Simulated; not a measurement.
# TiO, a composed functional: a self-consistent calculation at fixed positions

Program: an electronic-structure code (development build), plane waves with its own PAW datasets. The cell is a known structure type with other elements put in, at an estimated volume. It was generated, and needn't be a real material.

## Input

Lengths are in Å, energies in eV and positions fractional. Keys for the starting density, mixing and convergence are left out.

```yaml
crystal:
  lattice:
    - [0.0, 2.073342, 2.073342]
    - [2.073342, 0.0, 2.073342]
    - [2.073342, 2.073342, 0.0]
  atoms:
    - { symbol: Ti, position: [0.0, 0.0, 0.0], spin: 1.0 }
    - { symbol: O, position: [0.5, 0.5, 0.5] }
kpoints:
  mp_grid: { grid: [7, 7, 7], shift: [0, 0, 0] }
magnetization:
  spin_polarized: true
scf:
  occupations: { method: fermi_dirac, width: 0.0872 }
hamiltonian:
  pseudopotentials: { kind: paw }
  xc: { exchange: pbe, correlation: pbe, exx: { coeff: 0.246 } }
basis:
  ecutwfc: 420
```

## Result

- Free energy: -3068.5024 eV per cell, -1534.2512 eV per atom (its zero depends on the PAW datasets)
- Energy extrapolated to zero smearing: -3068.5002 eV per cell
- Valence electrons: 18
- k-points at the start of the run: 20
- Spin: collinear, with every site's spin moment under 0.01 μB

Electrons near each atom are the smooth valence density's integral over a sphere (radii in Å: Ti 1.40, O 0.95). The spheres may overlap, only waves up to 11 Å⁻¹ are summed, and the values aren't ionic charges.

| Atom | Electrons |
|---|---|
| Ti 1 | 11.77 |
| O 2 | 5.91 |

Long-wave Fourier components of the smooth valence density, as its integral over the cell times exp(-iG·r), in electrons:

| h k l | d, Å | Re | Im |
|---|---|---|---|
| 0 0 1 | 2.394 | 2.23 | 0.00 |
| 0 1 0 | 2.394 | 2.23 | 0.00 |
| 1 0 0 | 2.394 | 2.23 | 0.00 |
| 1 1 1 | 2.394 | 2.23 | 0.00 |
| 0 1 1 | 2.073 | 8.23 | 0.00 |
| 1 0 1 | 2.073 | 8.23 | 0.00 |
| 1 1 0 | 2.073 | 8.23 | 0.00 |
| 0 1 -1 | 1.466 | 4.57 | 0.00 |
| 1 0 -1 | 1.466 | 4.57 | 0.00 |
| 1 1 2 | 1.466 | 4.57 | 0.00 |
| 1 -1 0 | 1.466 | 4.57 | 0.00 |
| 1 2 1 | 1.466 | 4.57 | 0.00 |
| 2 1 1 | 1.466 | 4.57 | 0.00 |
| 1 1 -1 | 1.250 | 0.73 | 0.00 |

This state isn't known to be the ground state.
